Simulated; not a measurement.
# Ir8Mg4, PBE: a self-consistent calculation at fixed positions

Program: an electronic-structure code (development build), plane waves with its own PAW datasets. The cell is strained, with displaced atoms. It was generated, and needn't be a real material.

## Input

Lengths are in Å, energies in eV and positions fractional. Keys for the starting density, mixing and convergence are left out.

```yaml
crystal:
  lattice:
    - [5.180852, 0.089283, 0.106556]
    - [-2.513105, 4.265575, 0.033622]
    - [0.172853, 0.162774, 8.67215]
  atoms:
    - { symbol: Ir, position: [0.986593, 0.996257, 0.017493] }
    - { symbol: Ir, position: [0.98492, 0.985827, 0.512615] }
    - { symbol: Ir, position: [0.819944, 0.651755, 0.261423] }
    - { symbol: Ir, position: [0.158575, 0.815139, 0.75376] }
    - { symbol: Ir, position: [0.360048, 0.17982, 0.240304] }
    - { symbol: Ir, position: [0.196752, 0.36753, 0.75416] }
    - { symbol: Ir, position: [0.827105, 0.174074, 0.25511] }
    - { symbol: Ir, position: [0.679356, 0.843594, 0.755405] }
    - { symbol: Mg, position: [0.35565, 0.666031, 0.064236] }
    - { symbol: Mg, position: [0.665466, 0.354737, 0.557833] }
    - { symbol: Mg, position: [0.33148, 0.627695, 0.421635] }
    - { symbol: Mg, position: [0.670908, 0.346135, 0.932091] }
kpoints:
  mp_grid: { grid: [4, 4, 2], shift: [0.5, 0.0, 0.5] }
magnetization:
  spin_polarized: false
scf:
  occupations: { method: fermi_dirac }
  lower_state_search: "off"
hamiltonian:
  pseudopotentials: { kind: paw }
  xc: pbe
basis:
  ecutwfc: 420
```

## Result

- Free energy: -103179.7636 eV per cell, -8598.3136 eV per atom (its zero depends on the PAW datasets)
- Energy extrapolated to zero smearing: -103179.6311 eV per cell
- Valence electrons: 176
- k-points at the start of the run: 16
- Spin: not polarised

Electrons near each atom are the smooth valence density's integral over a sphere (radii in Å: Ir 1.40, Mg 1.40). The spheres may overlap, only waves up to 11 Å⁻¹ are summed, and the values aren't ionic charges.

| Atom | Electrons |
|---|---|
| Ir 1 | 16.14 |
| Ir 2 | 16.13 |
| Ir 3 | 16.45 |
| Ir 4 | 16.33 |
| Ir 5 | 16.31 |
| Ir 6 | 16.34 |
| Ir 7 | 16.40 |
| Ir 8 | 16.31 |
| Mg 9 | 9.04 |
| Mg 10 | 9.04 |
| Mg 11 | 9.04 |
| Mg 12 | 9.02 |

Long-wave Fourier components of the smooth valence density, as its integral over the cell times exp(-iG·r), in electrons:

| h k l | d, Å | Re | Im |
|---|---|---|---|
| 0 0 1 | 8.662 | 0.74 | -1.33 |
| 1 0 0 | 4.504 | 18.2 | 4.90 |
| 1 -1 0 | 4.371 | 24.1 | 0.74 |
| 0 0 2 | 4.331 | -30.3 | 0.06 |
| 0 1 0 | 4.306 | 13.9 | 1.62 |
| 1 0 1 | 4.088 | 10.9 | 1.01 |
| 1 -1 1 | 3.925 | -11.6 | 1.83 |
| 0 1 1 | 3.915 | -11.7 | -0.40 |
| 1 0 -1 | 3.910 | -13.9 | -4.45 |
| 1 -1 -1 | 3.880 | 9.60 | 0.90 |
| 0 1 -1 | 3.799 | 16.2 | -0.13 |
| 1 0 2 | 3.210 | 1.48 | -0.05 |
| 0 1 2 | 3.113 | 1.62 | -6.64 |
| 1 -1 2 | 3.098 | 3.75 | -3.88 |

This state isn't known to be the ground state.
